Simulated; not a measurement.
# F6YI2Yb, PBE: a self-consistent calculation at fixed positions

Program: an electronic-structure code (development build), plane waves with its own PAW datasets. The cell is a known structure type with other elements put in, then strained and with its atoms displaced. It was generated, and needn't be a real material.

## Input

Lengths are in Å, energies in eV and positions fractional. Keys for the starting density, mixing and convergence are left out.

```yaml
crystal:
  lattice:
    - [0.122837, 4.476306, 4.456008]
    - [4.900598, 0.009209, 4.569637]
    - [4.692145, 4.381483, 0.217661]
  atoms:
    - { symbol: F, position: [0.743371, 0.256958, 0.244172] }
    - { symbol: F, position: [0.249773, 0.751627, 0.264958] }
    - { symbol: F, position: [0.252571, 0.790944, 0.736812] }
    - { symbol: F, position: [0.736488, 0.313059, 0.709649] }
    - { symbol: F, position: [0.283686, 0.214113, 0.787549] }
    - { symbol: F, position: [0.730898, 0.750867, 0.285182] }
    - { symbol: "Y", position: [0.006428, 0.979037, 0.006448] }
    - { symbol: I, position: [0.244531, 0.252115, 0.268649] }
    - { symbol: I, position: [0.761543, 0.711666, 0.761985] }
    - { symbol: Yb, position: [0.452448, 0.490214, 0.541357] }
kpoints:
  mp_grid: { grid: [4, 4, 4], shift: [0.0, 0.5, 0.0] }
magnetization:
  spin_polarized: false
scf:
  occupations: { method: fermi_dirac }
  lower_state_search: "off"
hamiltonian:
  pseudopotentials: { kind: paw }
  xc: pbe
basis:
  ecutwfc: 420
```

## Result

- Free energy: -37529.2422 eV per cell, -3752.9242 eV per atom (its zero depends on the PAW datasets)
- Energy extrapolated to zero smearing: -37528.9451 eV per cell
- Valence electrons: 111
- k-points at the start of the run: 32
- Spin: not polarised

Electrons near each atom are the smooth valence density's integral over a sphere (radii in Å: F 0.96, Y 1.40, I 1.40, Yb 1.40). The spheres may overlap, only waves up to 11 Å⁻¹ are summed, and the values aren't ionic charges.

| Atom | Electrons |
|---|---|
| F 1 | 6.63 |
| F 2 | 6.74 |
| F 3 | 6.70 |
| F 4 | 6.71 |
| F 5 | 6.77 |
| F 6 | 6.69 |
| Y 7 | 8.75 |
| I 8 | 14.93 |
| I 9 | 14.92 |
| Yb 10 | 22.16 |

Long-wave Fourier components of the smooth valence density, as its integral over the cell times exp(-iG·r), in electrons:

| h k l | d, Å | Re | Im |
|---|---|---|---|
| 1 1 1 | 5.344 | -9.33 | -1.61 |
| 0 1 0 | 5.321 | -15.6 | -0.14 |
| 1 0 0 | 5.159 | -13.1 | -6.28 |
| 0 0 1 | 5.013 | -14.8 | 4.68 |
| 0 1 1 | 4.725 | 13.1 | -5.61 |
| 1 0 1 | 4.423 | 13.0 | -0.84 |
| 1 1 0 | 4.394 | 11.6 | 0.55 |
| 1 2 1 | 3.341 | 32.4 | 6.22 |
| 1 -1 0 | 3.262 | 32.0 | -6.05 |
| 1 1 2 | 3.197 | 31.3 | -8.82 |
| 2 1 1 | 3.156 | 31.0 | 8.10 |
| 1 0 -1 | 3.107 | 29.2 | 8.53 |
| 0 1 -1 | 3.080 | 31.4 | 7.41 |
| 0 2 1 | 2.881 | -7.53 | 5.19 |

This state isn't known to be the ground state.
